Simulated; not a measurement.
# Bi2S4ClGd, a composed functional: a self-consistent calculation at fixed positions

Program: an electronic-structure code (development build), plane waves with its own PAW datasets. The cell is a known structure type with other elements put in, at an estimated volume. It was generated, and needn't be a real material.

## Input

Lengths are in Å, energies in eV and positions fractional. Keys for the starting density, mixing and convergence are left out.

```yaml
crystal:
  lattice:
    - [4.260664, 0.0, 0.0]
    - [0.0, 4.260664, 0.0]
    - [0.0, 0.0, 9.807947]
  atoms:
    - { symbol: Bi, position: [0.5, 0.5, 0.7176] }
    - { symbol: Bi, position: [0.5, 0.5, 0.2824] }
    - { symbol: S, position: [0.5, 0.0, 0.843] }
    - { symbol: S, position: [0.0, 0.5, 0.843] }
    - { symbol: S, position: [0.5, 0.0, 0.157] }
    - { symbol: S, position: [0.0, 0.5, 0.157] }
    - { symbol: Cl, position: [0.0, 0.0, 0.5] }
    - { symbol: Gd, position: [0.0, 0.0, 0.0] }
kpoints:
  mp_grid: { grid: [4, 4, 2], shift: [0.5, 0.5, 0.0] }
magnetization:
  spin_polarized: false
scf:
  occupations: { method: gaussian, width: 0.1444 }
  lower_state_search: "off"
hamiltonian:
  pseudopotentials: { kind: paw }
  xc:
    exchange: { pbe: { weight: 1.0, kappa: 1.209, mu: 0.1138 } }
    correlation: pbesol
basis:
  ecutwfc: 420
```

## Result

- Free energy: -38262.5542 eV per cell, -4782.8193 eV per atom (its zero depends on the PAW datasets)
- Energy extrapolated to zero smearing: -38262.3832 eV per cell
- Valence electrons: 79
- k-points at the start of the run: 6
- Spin: not polarised

Electrons near each atom are the smooth valence density's integral over a sphere (radii in Å: Bi 1.40, S 1.32, Cl 1.28, Gd 1.40). The spheres may overlap, only waves up to 11 Å⁻¹ are summed, and the values aren't ionic charges.

| Atom | Electrons |
|---|---|
| Bi 1 | 12.97 |
| Bi 2 | 12.97 |
| S 3 | 5.63 |
| S 4 | 5.63 |
| S 5 | 5.63 |
| S 6 | 5.63 |
| Cl 7 | 6.10 |
| Gd 8 | 16.23 |

Long-wave Fourier components of the smooth valence density, as its integral over the cell times exp(-iG·r), in electrons:

| h k l | d, Å | Re | Im |
|---|---|---|---|
| 0 0 1 | 9.808 | 16.9 | 0.00 |
| 0 0 2 | 4.904 | -7.91 | 0.00 |
| 0 1 0 | 4.261 | -2.33 | 0.00 |
| 1 0 0 | 4.261 | -2.33 | 0.00 |
| 0 1 1 | 3.908 | 12.1 | 0.00 |
| 0 1 -1 | 3.908 | 12.1 | 0.00 |
| 1 0 1 | 3.908 | 12.1 | 0.00 |
| 1 0 -1 | 3.908 | 12.1 | 0.00 |
| 0 0 3 | 3.269 | 5.08 | 0.00 |
| 0 1 2 | 3.216 | 30.5 | 0.00 |
| 0 1 -2 | 3.216 | 30.5 | 0.00 |
| 1 0 2 | 3.216 | 30.5 | 0.00 |
| 1 0 -2 | 3.216 | 30.5 | 0.00 |
| 1 1 0 | 3.013 | 19.1 | 0.00 |

This state isn't known to be the ground state.
